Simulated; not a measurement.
# As2Sb2O8, r2SCAN: a self-consistent calculation at fixed positions

Program: an electronic-structure code (development build), plane waves with its own PAW datasets. The cell is disordered. It was generated, and needn't be a real material.

## Input

Lengths are in Å, energies in eV and positions fractional. Keys for the starting density, mixing and convergence are left out.

```yaml
crystal:
  lattice:
    - [6.840856, 1.225071, -1.61972]
    - [-0.851289, 5.467445, -0.222508]
    - [0.42987, 0.288259, 5.050522]
  atoms:
    - { symbol: As, position: [0.376128, 0.197526, 0.568982] }
    - { symbol: As, position: [0.678638, 0.231286, 0.237902] }
    - { symbol: Sb, position: [0.223333, 0.706033, 0.684225] }
    - { symbol: Sb, position: [0.038446, 0.473895, 0.156361] }
    - { symbol: O, position: [0.332197, 0.185572, 0.059484] }
    - { symbol: O, position: [0.746112, 0.370607, 0.772947] }
    - { symbol: O, position: [0.55168, 0.585085, 0.493369] }
    - { symbol: O, position: [0.517316, 0.89373, 0.969155] }
    - { symbol: O, position: [0.811318, 0.858202, 0.019824] }
    - { symbol: O, position: [0.975935, 0.205688, 0.588085] }
    - { symbol: O, position: [0.061069, 0.030666, 0.969264] }
    - { symbol: O, position: [0.689773, 0.91509, 0.610911] }
kpoints:
  mp_grid: { grid: [3, 3, 4], shift: [0.5, 0.5, 0.5] }
magnetization:
  spin_polarized: false
scf:
  occupations: { method: fermi_dirac, width: 0.0167 }
  lower_state_search: "off"
hamiltonian:
  pseudopotentials: { kind: paw }
  xc: r2scan
basis:
  ecutwfc: 500
```

## Result

- Free energy: -27241.3584 eV per cell, -2270.1132 eV per atom (its zero depends on the PAW datasets)
- Energy extrapolated to zero smearing: -27241.3551 eV per cell
- Valence electrons: 108
- k-points at the start of the run: 18
- Spin: not polarised

Electrons near each atom are the smooth valence density's integral over a sphere (radii in Å: As 1.40, Sb 1.40, O 0.95). The spheres may overlap, only waves up to 11 Å⁻¹ are summed, and the values aren't ionic charges.

| Atom | Electrons |
|---|---|
| As 1 | 13.37 |
| As 2 | 13.26 |
| Sb 3 | 12.68 |
| Sb 4 | 12.65 |
| O 5 | 5.33 |
| O 6 | 5.23 |
| O 7 | 5.24 |
| O 8 | 5.25 |
| O 9 | 5.22 |
| O 10 | 5.25 |
| O 11 | 5.25 |
| O 12 | 5.17 |

Long-wave Fourier components of the smooth valence density, as its integral over the cell times exp(-iG·r), in electrons:

| h k l | d, Å | Re | Im |
|---|---|---|---|
| 1 0 0 | 7.067 | -3.65 | -0.94 |
| 0 1 0 | 5.535 | 3.29 | -17.2 |
| 0 0 1 | 5.030 | -1.04 | 4.62 |
| 1 1 0 | 4.427 | -4.11 | 7.87 |
| 1 0 -1 | 4.388 | 1.05 | 8.75 |
| 1 -1 0 | 4.292 | -14.8 | -1.23 |
| 1 0 1 | 3.859 | 24.7 | 1.72 |
| 0 1 1 | 3.736 | -8.96 | 11.4 |
| 0 1 -1 | 3.709 | 18.8 | -2.14 |
| 2 0 0 | 3.534 | -4.83 | -7.25 |
| 1 1 -1 | 3.461 | -13.1 | -7.96 |
| 1 -1 -1 | 3.416 | -2.90 | -5.08 |
| 1 1 1 | 3.201 | -1.77 | 5.51 |
| 1 -1 1 | 3.132 | -4.58 | 7.31 |

This state isn't known to be the ground state.
